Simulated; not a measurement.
# Lu2I2O, r2SCAN: a self-consistent calculation at fixed positions

Program: an electronic-structure code (development build), plane waves with its own PAW datasets. The cell is a crystal's, with a point defect. It was generated, and needn't be a real material.

## Input

Lengths are in Å, energies in eV and positions fractional. Keys for the starting density, mixing and convergence are left out.

```yaml
crystal:
  lattice:
    - [4.00956, -0.011924, 0.009244]
    - [-0.011924, 4.011518, 0.002422]
    - [0.022016, 0.005768, 9.515977]
  atoms:
    - { symbol: Lu, position: [0.747163, 0.766556, 0.3896] }
    - { symbol: Lu, position: [0.23863, 0.236522, 0.615004] }
    - { symbol: I, position: [0.214833, 0.215268, 0.179977] }
    - { symbol: I, position: [0.741253, 0.744583, 0.818501] }
    - { symbol: O, position: [0.764877, 0.227994, 0.495793] }
kpoints:
  mp_grid: { grid: [5, 5, 2], shift: [0.5, 0.0, 0.0] }
magnetization:
  spin_polarized: false
scf:
  occupations: { method: fermi_dirac }
  lower_state_search: "off"
hamiltonian:
  pseudopotentials: { kind: paw }
  xc: r2scan
basis:
  ecutwfc: 500
```

## Result

- Free energy: -45119.5264 eV per cell, -9023.9053 eV per atom (its zero depends on the PAW datasets)
- Energy extrapolated to zero smearing: -45119.5261 eV per cell
- Valence electrons: 90
- k-points at the start of the run: 26
- Spin: not polarised

Electrons near each atom are the smooth valence density's integral over a sphere (radii in Å: Lu 1.40, I 1.40, O 0.95). The spheres may overlap, only waves up to 11 Å⁻¹ are summed, and the values aren't ionic charges.

| Atom | Electrons |
|---|---|
| Lu 1 | 22.78 |
| Lu 2 | 22.72 |
| I 3 | 15.11 |
| I 4 | 15.09 |
| O 5 | 5.75 |

Long-wave Fourier components of the smooth valence density, as its integral over the cell times exp(-iG·r), in electrons:

| h k l | d, Å | Re | Im |
|---|---|---|---|
| 0 0 1 | 9.516 | -28.5 | 0.41 |
| 0 0 2 | 4.758 | -5.32 | -0.09 |
| 0 1 0 | 4.011 | 6.73 | -4.67 |
| 1 0 0 | 4.010 | 3.61 | 5.28 |
| 1 0 1 | 3.701 | 3.08 | -7.08 |
| 0 1 1 | 3.698 | 0.60 | 1.53 |
| 0 1 -1 | 3.695 | -5.62 | 7.40 |
| 1 0 -1 | 3.689 | -3.90 | -3.34 |
| 0 0 3 | 3.172 | -6.65 | -1.47 |
| 1 0 2 | 3.073 | -50.7 | 1.45 |
| 0 1 2 | 3.069 | -49.5 | -5.35 |
| 0 1 -2 | 3.065 | 49.4 | -2.09 |
| 1 0 -2 | 3.059 | 49.4 | 8.77 |
| 1 -1 0 | 2.844 | 47.8 | 3.06 |

This state isn't known to be the ground state.
